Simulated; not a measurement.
# PbPS4Li2, a composed functional: a self-consistent calculation at fixed positions

Program: an electronic-structure code (development build), plane waves with its own PAW datasets. The cell is a known structure type with other elements put in, at an estimated volume. It was generated, and needn't be a real material.

## Input

Lengths are in Å, energies in eV and positions fractional. Keys for the starting density, mixing and convergence are left out.

```yaml
crystal:
  lattice:
    - [-3.229283, 3.229283, 3.842176]
    - [3.229283, -3.229283, 3.842176]
    - [3.229283, 3.229283, -3.842176]
  atoms:
    - { symbol: Pb, position: [0.0, 0.0, 0.0] }
    - { symbol: P, position: [0.5, 0.5, 0.0] }
    - { symbol: S, position: [0.4654, 0.4654, 0.606] }
    - { symbol: S, position: [0.5346, 0.1406, 0.0] }
    - { symbol: S, position: [0.8594, 0.8594, 0.394] }
    - { symbol: S, position: [0.1406, 0.5346, 0.0] }
    - { symbol: Li, position: [0.75, 0.25, 0.5] }
    - { symbol: Li, position: [0.25, 0.75, 0.5] }
kpoints:
  mp_grid: { grid: [2, 2, 3], shift: [0, 0, 0] }
magnetization:
  spin_polarized: false
scf:
  occupations: { method: fermi_dirac }
hamiltonian:
  pseudopotentials: { kind: paw }
  xc:
    exchange: pbe
    correlation: pbe
    exx: { coeff: 0.12, omega: 0.28 }
basis:
  ecutwfc: 420
```

## Result

The hybrid ran on the mesh above. Its free energy and density were then corrected to a 4×4×4 mesh, by adding the change that a PBE run showed between the two meshes.

- Free energy: -16687.6834 eV per cell, -2085.9604 eV per atom (its zero depends on the PAW datasets)
- Valence electrons: 49
- k-points at the start of the run: 6
- Spin: not polarised

Electrons near each atom are the smooth valence density's integral over a sphere (radii in Å: Pb 1.40, P 1.39, S 1.32, Li 1.40). The spheres may overlap, only waves up to 11 Å⁻¹ are summed, and the values aren't ionic charges.

| Atom | Electrons |
|---|---|
| Pb 1 | 11.80 |
| P 2 | 4.86 |
| S 3 | 5.37 |
| S 4 | 5.37 |
| S 5 | 5.37 |
| S 6 | 5.37 |
| Li 7 | 2.88 |
| Li 8 | 2.88 |

Long-wave Fourier components of the smooth valence density, as its integral over the cell times exp(-iG·r), in electrons:

| h k l | d, Å | Re | Im |
|---|---|---|---|
| 0 1 0 | 4.944 | 4.34 | 0.00 |
| 0 1 -1 | 4.944 | 4.34 | 0.00 |
| 1 0 0 | 4.944 | 4.34 | 0.00 |
| 1 0 -1 | 4.944 | 4.34 | 0.00 |
| 0 0 1 | 4.567 | 10.5 | 0.00 |
| 1 -1 0 | 4.567 | 10.5 | 0.00 |
| 1 1 -1 | 3.842 | 0.74 | 0.00 |
| 1 -1 1 | 3.229 | 4.33 | 0.00 |
| 1 -1 -1 | 3.229 | 4.33 | 0.00 |
| 0 2 -1 | 2.940 | 12.0 | -8.16 |
| 1 1 0 | 2.940 | 12.0 | 8.16 |
| 1 1 -2 | 2.940 | 12.1 | 8.16 |
| 2 0 -1 | 2.940 | 12.0 | -8.16 |
| 0 1 1 | 2.704 | 6.60 | -4.39 |

This state isn't known to be the ground state.
